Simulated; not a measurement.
# Ce2, PBE: a self-consistent calculation at fixed positions

Program: an electronic-structure code (development build), plane waves with its own PAW datasets. The cell is strained, with displaced atoms. It was generated, and needn't be a real material.

## Input

Lengths are in Å, energies in eV and positions fractional. Keys for the starting density, mixing and convergence are left out.

```yaml
crystal:
  lattice:
    - [1.5205591, 2.9502258, 0.00396449]
    - [1.52538973, -2.95271389, 0.0010444]
    - [-0.00849277, -0.00255015, -5.16123917]
  atoms:
    - { symbol: Ce, position: [0.10943277, 0.90143133, 0.73693211] }
    - { symbol: Ce, position: [0.86145357, 0.08795687, 0.25234963] }
kpoints:
  mp_grid: { grid: [7, 7, 4], shift: [0.5, 0.5, 0.5] }
magnetization:
  spin_polarized: false
scf:
  occupations: { method: gaussian, width: 0.1095 }
  lower_state_search: "off"
hamiltonian:
  pseudopotentials: { kind: paw }
  xc: pbe
basis:
  ecutwfc: 420
```

## Result

- Free energy: -13151.0077 eV per cell, -6575.5038 eV per atom (its zero depends on the PAW datasets)
- Energy extrapolated to zero smearing: -13150.9942 eV per cell
- Valence electrons: 24
- k-points at the start of the run: 98
- Spin: not polarised

Electrons near each atom are the smooth valence density's integral over a sphere (radii in Å: Ce 1.40). The spheres may overlap, only waves up to 11 Å⁻¹ are summed, and the values aren't ionic charges.

| Atom | Electrons |
|---|---|
| Ce 1 | 9.82 |
| Ce 2 | 9.82 |

Long-wave Fourier components of the smooth valence density, as its integral over the cell times exp(-iG·r), in electrons:

| h k l | d, Å | Re | Im |
|---|---|---|---|
| 0 0 1 | 5.161 | -0.85 | -0.03 |
| 1 -1 0 | 2.951 | 1.88 | 0.11 |
| 0 1 0 | 2.709 | 6.28 | 0.21 |
| 1 0 0 | 2.705 | 5.34 | 0.49 |
| 0 0 2 | 2.581 | -6.58 | -0.44 |
| 1 -1 -1 | 2.563 | -6.46 | -0.16 |
| 1 -1 1 | 2.561 | 6.26 | 0.58 |
| 0 1 -1 | 2.401 | 2.79 | 0.00 |
| 1 0 -1 | 2.399 | -4.07 | -0.23 |
| 0 1 1 | 2.396 | -3.26 | -0.22 |
| 1 0 1 | 2.393 | 3.59 | 0.45 |
| 1 -1 -2 | 1.944 | -0.24 | 0.00 |
| 1 -1 2 | 1.942 | -0.68 | -0.09 |
| 0 1 -2 | 1.871 | -1.75 | 0.06 |

This state isn't known to be the ground state.
